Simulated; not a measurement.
# Ba4Sb4Zn2, PBE: a self-consistent calculation at fixed positions

Program: an electronic-structure code (development build), plane waves with its own PAW datasets. The cell is disordered. It was generated, and needn't be a real material.

## Input

Lengths are in Å, energies in eV and positions fractional. Keys for the starting density, mixing and convergence are left out.

```yaml
crystal:
  lattice:
    - [7.183847, -0.351178, -0.061004]
    - [0.404707, 7.350531, -0.364638]
    - [0.828711, -1.412479, 7.331527]
  atoms:
    - { symbol: Ba, position: [0.930116, 0.819535, 0.854328] }
    - { symbol: Ba, position: [0.48351, 0.868319, 0.495195] }
    - { symbol: Ba, position: [0.007172, 0.695272, 0.319061] }
    - { symbol: Ba, position: [0.337413, 0.251034, 0.24605] }
    - { symbol: Sb, position: [0.002081, 0.236138, 0.607937] }
    - { symbol: Sb, position: [0.797758, 0.122493, 0.277302] }
    - { symbol: Sb, position: [0.652242, 0.523465, 0.058947] }
    - { symbol: Sb, position: [0.666867, 0.461704, 0.571433] }
    - { symbol: Zn, position: [0.98468, 0.283284, 0.99632] }
    - { symbol: Zn, position: [0.457819, 0.849762, 0.937629] }
kpoints:
  mp_grid: { grid: [3, 3, 3], shift: [0.0, 0.5, 0.5] }
magnetization:
  spin_polarized: false
scf:
  occupations: { method: fermi_dirac }
  lower_state_search: "off"
hamiltonian:
  pseudopotentials: { kind: paw }
  xc: pbe
basis:
  ecutwfc: 420
```

## Result

- Free energy: -56377.0349 eV per cell, -5637.7035 eV per atom (its zero depends on the PAW datasets)
- Energy extrapolated to zero smearing: -56376.9284 eV per cell
- Valence electrons: 124
- k-points at the start of the run: 14
- Spin: not polarised

Electrons near each atom are the smooth valence density's integral over a sphere (radii in Å: Ba 1.40, Sb 1.40, Zn 1.40). The spheres may overlap, only waves up to 11 Å⁻¹ are summed, and the values aren't ionic charges.

| Atom | Electrons |
|---|---|
| Ba 1 | 7.37 |
| Ba 2 | 7.37 |
| Ba 3 | 7.39 |
| Ba 4 | 7.38 |
| Sb 5 | 13.04 |
| Sb 6 | 13.13 |
| Sb 7 | 13.06 |
| Sb 8 | 13.02 |
| Zn 9 | 11.10 |
| Zn 10 | 10.97 |

Long-wave Fourier components of the smooth valence density, as its integral over the cell times exp(-iG·r), in electrons:

| h k l | d, Å | Re | Im |
|---|---|---|---|
| 0 0 1 | 7.262 | 2.96 | -8.52 |
| 0 1 0 | 7.170 | -5.42 | -13.4 |
| 1 0 0 | 7.144 | 6.26 | 29.1 |
| 0 1 -1 | 5.822 | 6.37 | 11.5 |
| 1 0 1 | 5.416 | 0.78 | 1.69 |
| 1 1 0 | 5.147 | 9.26 | -35.4 |
| 1 -1 0 | 4.979 | -0.15 | 9.80 |
| 1 0 -1 | 4.822 | -6.92 | -3.94 |
| 1 -1 1 | 4.666 | -0.27 | 4.86 |
| 0 1 1 | 4.597 | -7.78 | 6.15 |
| 1 1 -1 | 4.374 | -24.5 | -4.20 |
| 1 1 1 | 4.044 | 13.5 | -9.96 |
| 1 -1 -1 | 3.709 | 3.16 | 1.89 |
| 0 0 2 | 3.631 | 18.1 | -6.63 |

This state isn't known to be the ground state.
